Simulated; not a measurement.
# YbTlSe2, a composed functional: a self-consistent calculation at fixed positions

Program: an electronic-structure code (development build), plane waves with its own PAW datasets. The cell is a known structure type with other elements put in, at an estimated volume. It was generated, and needn't be a real material.

## Input

Lengths are in Å, energies in eV and positions fractional. Keys for the starting density, mixing and convergence are left out.

```yaml
crystal:
  lattice:
    - [1.8667, 3.233216, 0.0]
    - [-1.8667, 3.233216, 0.0]
    - [0.0, 0.0, 6.975158]
  atoms:
    - { symbol: Yb, position: [0.0, 0.0, 0.0] }
    - { symbol: Tl, position: [0.0, 0.0, 0.5] }
    - { symbol: Se, position: [0.3333, 0.3334, 0.245] }
    - { symbol: Se, position: [0.6667, 0.6666, 0.755] }
kpoints:
  mp_grid: { grid: [6, 6, 3], shift: [0.0, 0.0, 0.5] }
magnetization:
  spin_polarized: false
scf:
  occupations: { method: fermi_dirac, width: 0.0931 }
  lower_state_search: "off"
hamiltonian:
  pseudopotentials: { kind: paw }
  xc: { exchange: { pbe: 0.43, slater: 0.57 }, correlation: pbe }
basis:
  ecutwfc: 420
```

## Result

- Free energy: -35635.2226 eV per cell, -8908.8057 eV per atom (its zero depends on the PAW datasets)
- Energy extrapolated to zero smearing: -35635.1585 eV per cell
- Valence electrons: 69
- k-points at the start of the run: 34
- Spin: not polarised

Electrons near each atom are the smooth valence density's integral over a sphere (radii in Å: Yb 1.40, Tl 1.40, Se 1.40). The spheres may overlap, only waves up to 11 Å⁻¹ are summed, and the values aren't ionic charges.

| Atom | Electrons |
|---|---|
| Yb 1 | 22.24 |
| Tl 2 | 11.41 |
| Se 3 | 15.23 |
| Se 4 | 15.23 |

Long-wave Fourier components of the smooth valence density, as its integral over the cell times exp(-iG·r), in electrons:

| h k l | d, Å | Re | Im |
|---|---|---|---|
| 0 0 1 | 6.975 | 11.6 | 0.00 |
| 0 0 2 | 3.488 | 1.94 | 0.00 |
| 0 1 0 | 3.233 | 13.2 | 0.00 |
| 1 0 0 | 3.233 | 13.2 | 0.00 |
| 1 1 0 | 3.233 | 13.2 | 0.00 |
| 0 1 1 | 2.933 | -9.46 | 0.00 |
| 0 1 -1 | 2.933 | 27.7 | 0.00 |
| 1 0 1 | 2.933 | -9.47 | 0.00 |
| 1 0 -1 | 2.933 | 27.7 | 0.00 |
| 1 1 1 | 2.933 | 27.7 | 0.00 |
| 1 1 -1 | 2.933 | -9.47 | 0.00 |
| 0 1 2 | 2.371 | 27.2 | 0.00 |
| 0 1 -2 | 2.371 | 29.2 | 0.00 |
| 1 0 2 | 2.371 | 27.1 | 0.00 |

This state isn't known to be the ground state.
